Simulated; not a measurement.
# O3PbTi, HSE06: a self-consistent calculation at fixed positions

Program: an electronic-structure code (development build), plane waves with its own PAW datasets. The cell is strained, with displaced atoms. It was generated, and needn't be a real material.

## Input

Lengths are in Å, energies in eV and positions fractional. Keys for the starting density, mixing and convergence are left out.

```yaml
crystal:
  lattice:
    - [3.94926548, -0.00971325, 0.00790186]
    - [-0.00971325, 3.90917088, -0.02755383]
    - [0.00836923, -0.02918353, 3.99836935]
  atoms:
    - { symbol: O, position: [0.5173043, 0.99010889, 0.59617443] }
    - { symbol: O, position: [0.98442051, 0.47344505, 0.5939935] }
    - { symbol: O, position: [0.49687823, 0.47670615, 0.15757974] }
    - { symbol: Pb, position: [0.01006845, 0.98117151, 0.98281366] }
    - { symbol: Ti, position: [0.50155179, 0.49158704, 0.54333487], spin: 1.0 }
kpoints:
  mp_grid: { grid: [3, 3, 3], shift: [0, 0, 0] }
magnetization:
  spin_polarized: true
scf:
  occupations: { method: fermi_dirac }
hamiltonian:
  pseudopotentials: { kind: paw }
  xc: hse06
basis:
  ecutwfc: 420
```

## Result

The hybrid ran on the mesh above. Its free energy and density were then corrected to a 5×5×5 mesh, by adding the change that a PBE run showed between the two meshes.

- Free energy: -16113.9087 eV per cell, -3222.7817 eV per atom (its zero depends on the PAW datasets)
- Valence electrons: 44
- k-points at the start of the run: 14
- Spin: collinear, with every site's spin moment under 0.01 μB

Electrons near each atom are the smooth valence density's integral over a sphere (radii in Å: O 0.95, Pb 1.40, Ti 1.40). The spheres may overlap, only waves up to 11 Å⁻¹ are summed, and the values aren't ionic charges.

| Atom | Electrons |
|---|---|
| O 1 | 5.77 |
| O 2 | 5.77 |
| O 3 | 5.97 |
| Pb 4 | 11.83 |
| Ti 5 | 13.00 |

Long-wave Fourier components of the smooth valence density, as the integral over the cell of the density times exp(-iG·r), in electrons:

| h k l | d, Å | Re | Im |
|---|---|---|---|
| 0 0 1 | 3.998 | -4.73 | 4.78 |
| 1 0 0 | 3.949 | -4.35 | 0.47 |
| 0 1 0 | 3.909 | -4.27 | -0.63 |
| 1 0 1 | 2.815 | 10.5 | 1.19 |
| 0 1 -1 | 2.815 | 11.4 | -1.37 |
| 1 0 -1 | 2.804 | 11.6 | -3.77 |
| 1 -1 0 | 2.785 | 9.20 | -1.19 |
| 0 1 1 | 2.775 | 10.7 | 3.73 |
| 1 1 0 | 2.771 | 9.33 | 0.43 |
| 1 -1 1 | 2.299 | 7.12 | -6.66 |
| 1 1 -1 | 2.285 | 6.88 | 6.00 |
| 1 -1 -1 | 2.271 | 8.32 | 3.41 |
| 1 1 1 | 2.270 | 8.50 | -3.90 |
| 0 0 2 | 1.999 | 9.17 | -10.0 |

This state isn't known to be the ground state. A hybrid can settle in a wrong state on a partly filled d or f shell, so these values are doubtful.
